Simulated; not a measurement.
# ThSi2Mn2, PBE: a self-consistent calculation at fixed positions

Program: an electronic-structure code (development build), plane waves with its own PAW datasets. The cell matches entry 2310520 of the Crystallography Open Database, at 1.044 times its volume per atom.

## Input

Lengths are in Å, energies in eV and positions fractional. Keys for the starting density, mixing and convergence are left out.

```yaml
crystal:
  lattice:
    - [0.0, 4.079276, 0.0]
    - [4.079276, 0.0, 0.0]
    - [2.039638, 2.039638, -5.322537]
  atoms:
    - { symbol: Th, position: [0.0, 0.0, 0.0] }
    - { symbol: Si, position: [0.386, 0.386, 0.228] }
    - { symbol: Si, position: [0.614, 0.614, 0.772] }
    - { symbol: Mn, position: [0.75, 0.25, 0.5] }
    - { symbol: Mn, position: [0.25, 0.75, 0.5] }
kpoints:
  mp_grid: { grid: [5, 5, 4], shift: [0.5, 0.5, 0.5] }
magnetization:
  spin_polarized: false
scf:
  occupations: { method: fermi_dirac }
  lower_state_search: "off"
hamiltonian:
  pseudopotentials: { kind: paw }
  xc: pbe
basis:
  ecutwfc: 420
```

## Result

- Free energy: -22304.9508 eV per cell, -4460.9902 eV per atom (its zero depends on the PAW datasets)
- Energy extrapolated to zero smearing: -22304.8044 eV per cell
- Valence electrons: 50
- k-points at the start of the run: 30
- Spin: not polarised

Electrons near each atom are the smooth valence density's integral over a sphere (radii in Å: Th 1.40, Si 1.40, Mn 1.40). The spheres may overlap, only waves up to 11 Å⁻¹ are summed, and the values aren't ionic charges.

| Atom | Electrons |
|---|---|
| Th 1 | 8.53 |
| Si 2 | 3.63 |
| Si 3 | 3.63 |
| Mn 4 | 14.53 |
| Mn 5 | 14.53 |

Long-wave Fourier components of the smooth valence density, as its integral over the cell times exp(-iG·r), in electrons:

| h k l | d, Å | Re | Im |
|---|---|---|---|
| 0 0 1 | 5.322 | -17.6 | 0.00 |
| 0 1 0 | 3.809 | 2.93 | 0.00 |
| 0 1 1 | 3.809 | 2.93 | 0.00 |
| 1 0 0 | 3.809 | 2.93 | 0.00 |
| 1 0 1 | 3.809 | 2.93 | 0.00 |
| 1 1 1 | 2.885 | -14.9 | 0.00 |
| 1 -1 0 | 2.885 | -14.9 | 0.00 |
| 0 1 2 | 2.677 | 3.71 | 0.00 |
| 0 1 -1 | 2.677 | 3.71 | 0.00 |
| 1 0 2 | 2.677 | 3.71 | 0.00 |
| 1 0 -1 | 2.677 | 3.71 | 0.00 |
| 0 0 2 | 2.661 | 20.5 | 0.00 |
| 1 1 0 | 2.536 | 21.1 | 0.00 |
| 1 1 2 | 2.536 | 21.1 | 0.00 |

This state isn't known to be the ground state.
